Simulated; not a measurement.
# Bi2Ba2Ag2, a composed functional: a self-consistent calculation at fixed positions

Program: an electronic-structure code (development build), plane waves with its own PAW datasets. The cell matches entry 1509219 of the Crystallography Open Database, at 1.003 times its volume per atom.

## Input

Lengths are in Å, energies in eV and positions fractional. Keys for the starting density, mixing and convergence are left out.

```yaml
crystal:
  lattice:
    - [2.478965, 4.29369, 0.0]
    - [-2.478965, 4.29369, 0.0]
    - [0.0, 0.0, 9.155105]
  atoms:
    - { symbol: Bi, position: [0.3333, 0.3334, 0.75] }
    - { symbol: Bi, position: [0.6666, 0.6667, 0.25] }
    - { symbol: Ba, position: [0.3333, 0.3334, 0.25] }
    - { symbol: Ba, position: [0.6666, 0.6667, 0.75] }
    - { symbol: Ag, position: [0.0, 0.0, 0.0] }
    - { symbol: Ag, position: [0.0, 0.0, 0.5] }
kpoints:
  mp_grid: { grid: [4, 4, 2], shift: [0.0, 0.0, 0.0] }
magnetization:
  spin_polarized: false
scf:
  occupations: { method: methfessel_paxton, width: 0.1662 }
  lower_state_search: "off"
hamiltonian:
  pseudopotentials: { kind: paw }
  xc: { exchange: r2scan, correlation: pbe }
basis:
  ecutwfc: 500
```

## Result

- Free energy: -51950.3857 eV per cell, -8658.3976 eV per atom (its zero depends on the PAW datasets)
- Energy extrapolated to zero smearing: -51950.3848 eV per cell
- Valence electrons: 88
- k-points at the start of the run: 14
- Spin: not polarised

Electrons near each atom are the smooth valence density's integral over a sphere (radii in Å: Bi 1.40, Ba 1.40, Ag 1.40). The spheres may overlap, only waves up to 11 Å⁻¹ are summed, and the values aren't ionic charges.

| Atom | Electrons |
|---|---|
| Bi 1 | 13.09 |
| Bi 2 | 13.09 |
| Ba 3 | 7.59 |
| Ba 4 | 7.59 |
| Ag 5 | 17.88 |
| Ag 6 | 17.88 |

Long-wave Fourier components of the smooth valence density, as its integral over the cell times exp(-iG·r), in electrons:

| h k l | d, Å | Re | Im |
|---|---|---|---|
| 0 0 2 | 4.578 | -3.01 | 0.00 |
| 0 1 0 | 4.294 | 14.5 | 0.01 |
| 1 0 0 | 4.294 | 14.5 | -0.01 |
| 1 1 0 | 4.294 | 14.5 | 0.00 |
| 0 1 1 | 3.887 | 8.76 | 0.00 |
| 0 1 -1 | 3.887 | -8.76 | 0.00 |
| 1 0 1 | 3.887 | 8.76 | 0.00 |
| 1 0 -1 | 3.887 | -8.76 | 0.00 |
| 1 1 1 | 3.887 | -8.76 | 0.00 |
| 1 1 -1 | 3.887 | 8.76 | 0.00 |
| 0 1 2 | 3.132 | 38.0 | 0.00 |
| 0 1 -2 | 3.132 | 38.0 | 0.00 |
| 1 0 2 | 3.132 | 38.0 | 0.00 |
| 1 0 -2 | 3.132 | 38.0 | 0.00 |

This state isn't known to be the ground state.
